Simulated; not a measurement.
# C, PBE: a self-consistent calculation at fixed positions

Program: an electronic-structure code (development build), plane waves with its own PAW datasets. The system is an isolated atom, molecule or cluster in a periodic box.

## Input

Lengths are in Å, energies in eV and positions fractional. Keys for the starting density, mixing and convergence are left out.

```yaml
crystal:
  lattice:
    - [6.457251, 0.0, 0.0]
    - [0.0, 5.330732, 0.0]
    - [0.0, 0.0, 8.243018]
  atoms:
    - { symbol: C, position: [0.077216, 0.932071, 0.312337] }
kpoints:
  mp_grid: { grid: [1, 1, 1], shift: [0.0, 0.0, 0.0] }
magnetization:
  spin_polarized: false
scf:
  occupations: { method: fermi_dirac }
  lower_state_search: "off"
hamiltonian:
  pseudopotentials: { kind: paw }
  xc: pbe
basis:
  ecutwfc: 420
```

## Result

- Free energy: -242.0560 eV per cell, -242.0560 eV per atom (its zero depends on the PAW datasets)
- Energy extrapolated to zero smearing: -241.8659 eV per cell
- Valence electrons: 4
- k-points at the start of the run: 1
- Spin: not polarised

Electrons near each atom are the smooth valence density's integral over a sphere (radii in Å: C 1.06). The spheres may overlap, only waves up to 11 Å⁻¹ are summed, and the values aren't ionic charges.

| Atom | Electrons |
|---|---|
| C 1 | 2.86 |

Long-wave Fourier components of the smooth valence density, as its integral over the cell times exp(-iG·r), in electrons:

| h k l | d, Å | Re | Im |
|---|---|---|---|
| 0 0 1 | 8.243 | -1.38 | -3.35 |
| 1 0 0 | 6.457 | 3.03 | -1.60 |
| 0 1 0 | 5.331 | 2.94 | 1.34 |
| 1 0 1 | 5.083 | -2.40 | -2.00 |
| 1 0 -1 | 5.083 | 0.29 | 3.11 |
| 0 1 1 | 4.476 | 0.10 | -2.95 |
| 0 1 -1 | 4.476 | -2.15 | 2.02 |
| 0 0 2 | 4.122 | -1.95 | 1.95 |
| 1 1 0 | 4.111 | 2.79 | -0.16 |
| 1 -1 0 | 4.111 | 1.71 | -2.21 |
| 1 1 1 | 3.679 | -1.12 | -2.31 |
| 1 1 -1 | 3.679 | -0.84 | 2.43 |
| 1 -1 1 | 3.679 | -2.48 | -0.68 |
| 1 -1 -1 | 3.679 | 1.28 | 2.23 |

This state isn't known to be the ground state.
